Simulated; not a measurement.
# N4Ga4, a composed functional: a self-consistent calculation at fixed positions

Program: an electronic-structure code (development build), plane waves with its own PAW datasets. The cell is a known structure type with other elements put in, at an estimated volume. It was generated, and needn't be a real material.

## Input

Lengths are in Å, energies in eV and positions fractional. Keys for the starting density, mixing and convergence are left out.

```yaml
crystal:
  lattice:
    - [1.590853, 2.755436, 0.0]
    - [-1.590853, 2.755436, 0.0]
    - [0.0, 0.0, 13.531816]
  atoms:
    - { symbol: "N", position: [0.6667, 0.6666, 0.15] }
    - { symbol: "N", position: [0.6666, 0.6667, 0.85] }
    - { symbol: Ga, position: [0.3333, 0.3334, 0.425] }
    - { symbol: Ga, position: [0.3334, 0.3333, 0.575] }
    - { symbol: Ga, position: [0.0, 0.0, 0.075] }
    - { symbol: Ga, position: [0.0, 0.0, 0.925] }
    - { symbol: "N", position: [0.0, 0.0, 0.35] }
    - { symbol: "N", position: [0.0, 0.0, 0.65] }
kpoints:
  mp_grid: { grid: [6, 6, 2], shift: [0.0, 0.0, 0.0] }
magnetization:
  spin_polarized: false
scf:
  occupations: { method: fermi_dirac }
  lower_state_search: "off"
hamiltonian:
  pseudopotentials: { kind: paw }
  xc: { exchange: { rpbe: 0.54, rpw86: 0.46 }, correlation: vwn5 }
basis:
  ecutwfc: 420
```

## Result

- Free energy: -16903.9966 eV per cell, -2112.9996 eV per atom (its zero depends on the PAW datasets)
- Energy extrapolated to zero smearing: -16903.8867 eV per cell
- Valence electrons: 72
- k-points at the start of the run: 26
- Spin: not polarised

Electrons near each atom are the smooth valence density's integral over a sphere (radii in Å: N 1.02, Ga 1.40). The spheres may overlap, only waves up to 11 Å⁻¹ are summed, and the values aren't ionic charges.

| Atom | Electrons |
|---|---|
| N 1 | 4.57 |
| N 2 | 4.57 |
| Ga 3 | 12.63 |
| Ga 4 | 12.63 |
| Ga 5 | 12.63 |
| Ga 6 | 12.63 |
| N 7 | 4.57 |
| N 8 | 4.57 |

Long-wave Fourier components of the smooth valence density, as its integral over the cell times exp(-iG·r), in electrons:

| h k l | d, Å | Re | Im |
|---|---|---|---|
| 0 0 2 | 6.766 | 21.9 | 0.00 |
| 0 0 4 | 3.383 | -23.4 | 0.00 |
| 0 1 0 | 2.755 | 11.8 | -9.57 |
| 1 0 0 | 2.755 | 11.8 | -9.57 |
| 1 1 0 | 2.755 | 11.8 | 9.57 |
| 0 1 1 | 2.700 | 17.5 | 16.4 |
| 0 1 -1 | 2.700 | 17.5 | 16.4 |
| 1 0 1 | 2.700 | 17.5 | 16.4 |
| 1 0 -1 | 2.700 | 17.5 | 16.4 |
| 1 1 1 | 2.700 | 17.5 | -16.4 |
| 1 1 -1 | 2.700 | 17.5 | -16.4 |
| 0 1 2 | 2.552 | 4.08 | -10.0 |
| 0 1 -2 | 2.552 | 4.09 | -10.0 |
| 1 0 2 | 2.552 | 4.09 | -10.0 |

This state isn't known to be the ground state.
